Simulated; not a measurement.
# HoNiGa5, PBE: a self-consistent calculation at fixed positions

Program: an electronic-structure code (development build), plane waves with its own PAW datasets. The cell is a known structure type with other elements put in, then strained and with its atoms displaced. It was generated, and needn't be a real material.

## Input

Lengths are in Å, energies in eV and positions fractional. Keys for the starting density, mixing and convergence are left out.

```yaml
crystal:
  lattice:
    - [4.214409, 0.002355, -0.000885]
    - [0.002355, 4.216166, -0.00056]
    - [-0.001421, -0.000899, 6.769289]
  atoms:
    - { symbol: Ho, position: [0.978801, 0.983204, 0.999591] }
    - { symbol: Ni, position: [0.978621, 0.005417, 0.501568] }
    - { symbol: Ga, position: [0.498454, 0.510857, 0.014013] }
    - { symbol: Ga, position: [0.516356, 0.002293, 0.305343] }
    - { symbol: Ga, position: [0.011555, 0.522974, 0.312468] }
    - { symbol: Ga, position: [0.505553, 0.993274, 0.686375] }
    - { symbol: Ga, position: [0.018942, 0.478092, 0.693876] }
kpoints:
  mp_grid: { grid: [4, 4, 3], shift: [0.0, 0.0, 0.0] }
magnetization:
  spin_polarized: false
scf:
  occupations: { method: cold, width: 0.0146 }
  lower_state_search: "off"
hamiltonian:
  pseudopotentials: { kind: paw }
  xc: pbe
basis:
  ecutwfc: 420
```

## Result

- Free energy: -36074.4801 eV per cell, -5153.4972 eV per atom (its zero depends on the PAW datasets)
- Energy extrapolated to zero smearing: -36074.4804 eV per cell
- Valence electrons: 104
- k-points at the start of the run: 26
- Spin: not polarised

Electrons near each atom are the smooth valence density's integral over a sphere (radii in Å: Ho 1.40, Ni 1.38, Ga 1.40). The spheres may overlap, only waves up to 11 Å⁻¹ are summed, and the values aren't ionic charges.

| Atom | Electrons |
|---|---|
| Ho 1 | 19.12 |
| Ni 2 | 18.01 |
| Ga 3 | 11.96 |
| Ga 4 | 12.14 |
| Ga 5 | 12.11 |
| Ga 6 | 12.14 |
| Ga 7 | 12.11 |

Long-wave Fourier components of the smooth valence density, as its integral over the cell times exp(-iG·r), in electrons:

| h k l | d, Å | Re | Im |
|---|---|---|---|
| 0 0 1 | 6.769 | -3.45 | -0.88 |
| 0 1 0 | 4.216 | 21.5 | 2.30 |
| 1 0 0 | 4.214 | 21.1 | 3.63 |
| 0 1 -1 | 3.579 | -11.8 | 1.90 |
| 1 0 -1 | 3.578 | -10.5 | -1.16 |
| 0 1 1 | 3.578 | -7.48 | 3.31 |
| 1 0 1 | 3.577 | -8.40 | 1.45 |
| 0 0 2 | 3.385 | 10.3 | -2.07 |
| 1 1 0 | 2.982 | -0.30 | 6.83 |
| 1 -1 0 | 2.979 | 0.05 | 6.51 |
| 1 1 -1 | 2.730 | 17.5 | 1.01 |
| 1 1 1 | 2.729 | 23.1 | -0.57 |
| 1 -1 -1 | 2.727 | 23.2 | -1.89 |
| 1 -1 1 | 2.727 | 18.2 | -2.52 |

This state isn't known to be the ground state.
